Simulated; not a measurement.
# GeH4, r2SCAN: a self-consistent calculation at fixed positions

Program: an electronic-structure code (development build), plane waves with its own PAW datasets. The system is an isolated atom, molecule or cluster in a periodic box.

## Input

Lengths are in Å, energies in eV and positions fractional. Keys for the starting density, mixing and convergence are left out.

```yaml
crystal:
  lattice:
    - [10.554124, 0.0, 0.0]
    - [0.0, 10.411593, 0.0]
    - [0.0, 0.0, 10.264875]
  atoms:
    - { symbol: Ge, position: [0.49826086, 0.476879582, 0.508939113] }
    - { symbol: H, position: [0.470831226, 0.388639445, 0.394194343] }
    - { symbol: H, position: [0.512126142, 0.611360555, 0.467203718] }
    - { symbol: H, position: [0.616609024, 0.430780877, 0.586474159] }
    - { symbol: H, position: [0.383390976, 0.468782257, 0.605805657] }
kpoints:
  mp_grid: { grid: [1, 1, 1], shift: [0.0, 0.0, 0.0] }
magnetization:
  spin_polarized: false
scf:
  occupations: { method: fermi_dirac }
  lower_state_search: "off"
hamiltonian:
  pseudopotentials: { kind: paw }
  xc: r2scan
basis:
  ecutwfc: 500
```

## Result

- Free energy: -4366.0699 eV per cell, -873.2140 eV per atom (its zero depends on the PAW datasets)
- Energy extrapolated to zero smearing: -4366.0699 eV per cell
- Valence electrons: 18
- k-points at the start of the run: 1
- Spin: not polarised

Electrons near each atom are the smooth valence density's integral over a sphere (radii in Å: Ge 1.40, H 0.66). The spheres may overlap, only waves up to 11 Å⁻¹ are summed, and the values aren't ionic charges.

| Atom | Electrons |
|---|---|
| Ge 1 | 13.60 |
| H 2 | 0.70 |
| H 3 | 0.73 |
| H 4 | 0.68 |
| H 5 | 0.67 |

Long-wave Fourier components of the smooth valence density, as its integral over the cell times exp(-iG·r), in electrons:

| h k l | d, Å | Re | Im |
|---|---|---|---|
| 1 0 0 | 10.554 | -16.8 | -0.26 |
| 0 1 0 | 10.412 | -16.6 | -2.56 |
| 0 0 1 | 10.265 | -16.7 | 1.08 |
| 1 1 0 | 7.412 | 15.5 | 2.58 |
| 1 -1 0 | 7.412 | 15.6 | -2.03 |
| 1 0 1 | 7.359 | 15.7 | -0.60 |
| 1 0 -1 | 7.359 | 15.7 | 0.93 |
| 0 1 1 | 7.310 | 15.7 | 1.08 |
| 0 1 -1 | 7.310 | 15.3 | 3.40 |
| 1 1 1 | 6.009 | -14.7 | -1.22 |
| 1 1 -1 | 6.009 | -14.5 | -3.22 |
| 1 -1 1 | 6.009 | -14.6 | 2.58 |
| 1 -1 -1 | 6.009 | -14.7 | 1.12 |
| 2 0 0 | 5.277 | 14.0 | 0.46 |

This state isn't known to be the ground state.
